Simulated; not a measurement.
# F2C8Br4Cu2, PBE: a self-consistent calculation at fixed positions

Program: an electronic-structure code (development build), plane waves with its own PAW datasets. The cell is a known structure type with other elements put in, then strained and with its atoms displaced. It was generated, and needn't be a real material.

## Input

Lengths are in Å, energies in eV and positions fractional. Keys for the starting density, mixing and convergence are left out.

```yaml
crystal:
  lattice:
    - [0.034601, 6.627831, 0.033262]
    - [6.770742, -3.278381, -0.002322]
    - [-2.008775, 3.263807, -8.077109]
  atoms:
    - { symbol: F, position: [0.867948, 0.864471, 0.119332] }
    - { symbol: F, position: [0.120602, 0.132034, 0.880748] }
    - { symbol: C, position: [0.864583, 9.1e-05, 0.290522] }
    - { symbol: C, position: [0.155306, 0.001632, 0.702021] }
    - { symbol: C, position: [0.759609, 0.655248, 0.132666] }
    - { symbol: C, position: [0.239027, 0.34373, 0.869341] }
    - { symbol: C, position: [0.755387, 0.90048, 0.01576] }
    - { symbol: C, position: [0.871885, 0.10409, 0.979813] }
    - { symbol: C, position: [0.24586, 0.097829, 0.977872] }
    - { symbol: C, position: [0.111901, 0.897063, 0.021374] }
    - { symbol: Br, position: [0.147802, 0.624474, 0.327317] }
    - { symbol: Br, position: [0.843284, 0.368682, 0.670032] }
    - { symbol: Cu, position: [0.243952, 0.495017, 0.503624] }
    - { symbol: Cu, position: [0.737095, 0.501513, 0.495999] }
    - { symbol: Br, position: [0.454351, 0.244703, 0.337658] }
    - { symbol: Br, position: [0.547507, 0.74764, 0.658524] }
kpoints:
  mp_grid: { grid: [3, 3, 3], shift: [0.5, 0.0, 0.5] }
magnetization:
  spin_polarized: false
scf:
  occupations: { method: fermi_dirac }
  lower_state_search: "off"
hamiltonian:
  pseudopotentials: { kind: paw }
  xc: pbe
basis:
  ecutwfc: 420
```

## Result

- Free energy: -27953.8461 eV per cell, -1747.1154 eV per atom (its zero depends on the PAW datasets)
- Energy extrapolated to zero smearing: -27953.5233 eV per cell
- Valence electrons: 112
- k-points at the start of the run: 14
- Spin: not polarised

Electrons near each atom are the smooth valence density's integral over a sphere (radii in Å: F 0.96, C 1.06, Br 1.40, Cu 1.40). The spheres may overlap, only waves up to 11 Å⁻¹ are summed, and the values aren't ionic charges.

| Atom | Electrons |
|---|---|
| F 1 | 7.11 |
| F 2 | 7.06 |
| C 3 | 3.31 |
| C 4 | 3.23 |
| C 5 | 3.41 |
| C 6 | 3.37 |
| C 7 | 3.84 |
| C 8 | 3.83 |
| C 9 | 3.77 |
| C 10 | 3.88 |
| Br 11 | 6.00 |
| Br 12 | 6.00 |
| Cu 13 | 18.24 |
| Cu 14 | 18.29 |
| Br 15 | 6.00 |
| Br 16 | 6.01 |

Long-wave Fourier components of the smooth valence density, as its integral over the cell times exp(-iG·r), in electrons:

| h k l | d, Å | Re | Im |
|---|---|---|---|
| 0 0 1 | 8.089 | -21.6 | -0.13 |
| 0 1 0 | 6.581 | -20.5 | -0.50 |
| 0 1 -1 | 5.855 | 41.8 | 0.33 |
| 1 0 0 | 5.803 | 13.3 | 0.53 |
| 1 -1 1 | 5.733 | 11.8 | 0.32 |
| 1 -1 0 | 5.372 | 20.2 | 0.01 |
| 1 0 1 | 5.371 | 20.0 | 0.21 |
| 0 1 1 | 4.585 | 56.4 | 0.58 |
| 1 0 -1 | 4.253 | 5.83 | 0.67 |
| 1 -1 2 | 4.197 | 8.12 | 0.46 |
| 0 0 2 | 4.045 | 30.6 | -0.08 |
| 0 1 -2 | 3.898 | -40.6 | -0.28 |
| 1 -1 -1 | 3.795 | 20.2 | 0.42 |
| 1 0 2 | 3.774 | 18.7 | 0.64 |

This state isn't known to be the ground state.
